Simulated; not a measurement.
# Mg2H4, a composed functional: a self-consistent calculation at fixed positions

Program: an electronic-structure code (development build), plane waves with its own PAW datasets. The cell matches entry 2310000 of the Crystallography Open Database, at 0.965 times its volume per atom.

## Input

Lengths are in Å, energies in eV and positions fractional. Keys for the starting density, mixing and convergence are left out.

```yaml
crystal:
  lattice:
    - [4.5079545, 0.0, 0.0]
    - [0.0, 4.5079545, 0.0]
    - [0.0, 0.0, 2.98484734]
  atoms:
    - { symbol: Mg, position: [0.0, 0.0, 0.0] }
    - { symbol: Mg, position: [0.5, 0.5, 0.5] }
    - { symbol: H, position: [0.3051, 0.3051, 0.0] }
    - { symbol: H, position: [0.1949, 0.8051, 0.5] }
    - { symbol: H, position: [0.6949, 0.6949, 0.0] }
    - { symbol: H, position: [0.8051, 0.1949, 0.5] }
kpoints:
  mp_grid: { grid: [4, 4, 6], shift: [0.5, 0.5, 0.0] }
magnetization:
  spin_polarized: false
scf:
  occupations: { method: fermi_dirac }
  lower_state_search: "off"
hamiltonian:
  pseudopotentials: { kind: paw }
  xc: { exchange: r2scan, correlation: pbe }
basis:
  ecutwfc: 500
```

## Result

- Free energy: -3918.8453 eV per cell, -653.1409 eV per atom (its zero depends on the PAW datasets)
- Energy extrapolated to zero smearing: -3918.8453 eV per cell
- Valence electrons: 24
- k-points at the start of the run: 12
- Spin: not polarised

Electrons near each atom are the smooth valence density's integral over a sphere (radii in Å: Mg 1.40, H 0.66). The spheres may overlap, only waves up to 11 Å⁻¹ are summed, and the values aren't ionic charges.

| Atom | Electrons |
|---|---|
| Mg 1 | 9.05 |
| Mg 2 | 9.05 |
| H 3 | 0.71 |
| H 4 | 0.71 |
| H 5 | 0.71 |
| H 6 | 0.71 |

Long-wave Fourier components of the smooth valence density, as its integral over the cell times exp(-iG·r), in electrons:

| h k l | d, Å | Re | Im |
|---|---|---|---|
| 1 1 0 | 3.188 | 14.9 | 0.00 |
| 1 -1 0 | 3.188 | 14.9 | 0.00 |
| 0 1 1 | 2.489 | 12.0 | 0.00 |
| 0 1 -1 | 2.489 | 12.0 | 0.00 |
| 1 0 1 | 2.489 | 12.0 | 0.00 |
| 1 0 -1 | 2.489 | 12.0 | 0.00 |
| 0 2 0 | 2.254 | 10.5 | 0.00 |
| 2 0 0 | 2.254 | 10.5 | 0.00 |
| 1 1 1 | 2.179 | -2.13 | 0.00 |
| 1 1 -1 | 2.179 | -2.13 | 0.00 |
| 1 -1 1 | 2.179 | 2.13 | 0.00 |
| 1 -1 -1 | 2.179 | 2.13 | 0.00 |
| 1 2 0 | 2.016 | 1.28 | 0.00 |
| 1 -2 0 | 2.016 | -1.28 | 0.00 |

This state isn't known to be the ground state.
